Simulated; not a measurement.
# Zn2, r2SCAN: a self-consistent calculation at fixed positions

Program: an electronic-structure code (development build), plane waves with its own PAW datasets. The cell is a known structure type with other elements put in, then strained and with its atoms displaced. It was generated, and needn't be a real material.

## Input

Lengths are in Å, energies in eV and positions fractional. Keys for the starting density, mixing and convergence are left out.

```yaml
crystal:
  lattice:
    - [1.355745, 2.486955, 0.018798]
    - [-1.528786, 2.58686, 0.094708]
    - [-0.119167, 0.102876, 4.543979]
  atoms:
    - { symbol: Zn, position: [0.251823, 0.395718, 0.261279] }
    - { symbol: Zn, position: [0.688867, 0.67779, 0.793805] }
kpoints:
  mp_grid: { grid: [7, 7, 4], shift: [0.0, 0.5, 0.5] }
magnetization:
  spin_polarized: false
scf:
  occupations: { method: gaussian, width: 0.2161 }
  lower_state_search: "off"
hamiltonian:
  pseudopotentials: { kind: paw }
  xc: r2scan
basis:
  ecutwfc: 500
```

## Result

- Free energy: -6651.1273 eV per cell, -3325.5636 eV per atom (its zero depends on the PAW datasets)
- Energy extrapolated to zero smearing: -6651.1220 eV per cell
- Valence electrons: 24
- k-points at the start of the run: 98
- Spin: not polarised

Electrons near each atom are the smooth valence density's integral over a sphere (radii in Å: Zn 1.40). The spheres may overlap, only waves up to 11 Å⁻¹ are summed, and the values aren't ionic charges.

| Atom | Electrons |
|---|---|
| Zn 1 | 11.15 |
| Zn 2 | 11.15 |

Long-wave Fourier components of the smooth valence density, as its integral over the cell times exp(-iG·r), in electrons:

| h k l | d, Å | Re | Im |
|---|---|---|---|
| 0 0 1 | 4.536 | 2.03 | -0.36 |
| 0 1 0 | 2.576 | -9.49 | 2.23 |
| 1 1 0 | 2.531 | -9.66 | 0.43 |
| 1 0 0 | 2.432 | -2.83 | -0.53 |
| 0 1 1 | 2.307 | -10.9 | 4.68 |
| 0 0 2 | 2.268 | -12.9 | 4.65 |
| 1 1 1 | 2.251 | 9.57 | -2.12 |
| 0 1 -1 | 2.179 | 9.56 | -0.55 |
| 1 1 -1 | 2.171 | -11.2 | -1.45 |
| 1 0 -1 | 2.163 | 12.1 | 4.55 |
| 1 0 1 | 2.124 | -13.3 | -0.18 |
| 0 1 2 | 1.761 | 4.44 | -2.89 |
| 1 1 2 | 1.726 | 8.11 | -3.34 |
| 1 0 -2 | 1.677 | 3.71 | 2.19 |

This state isn't known to be the ground state.
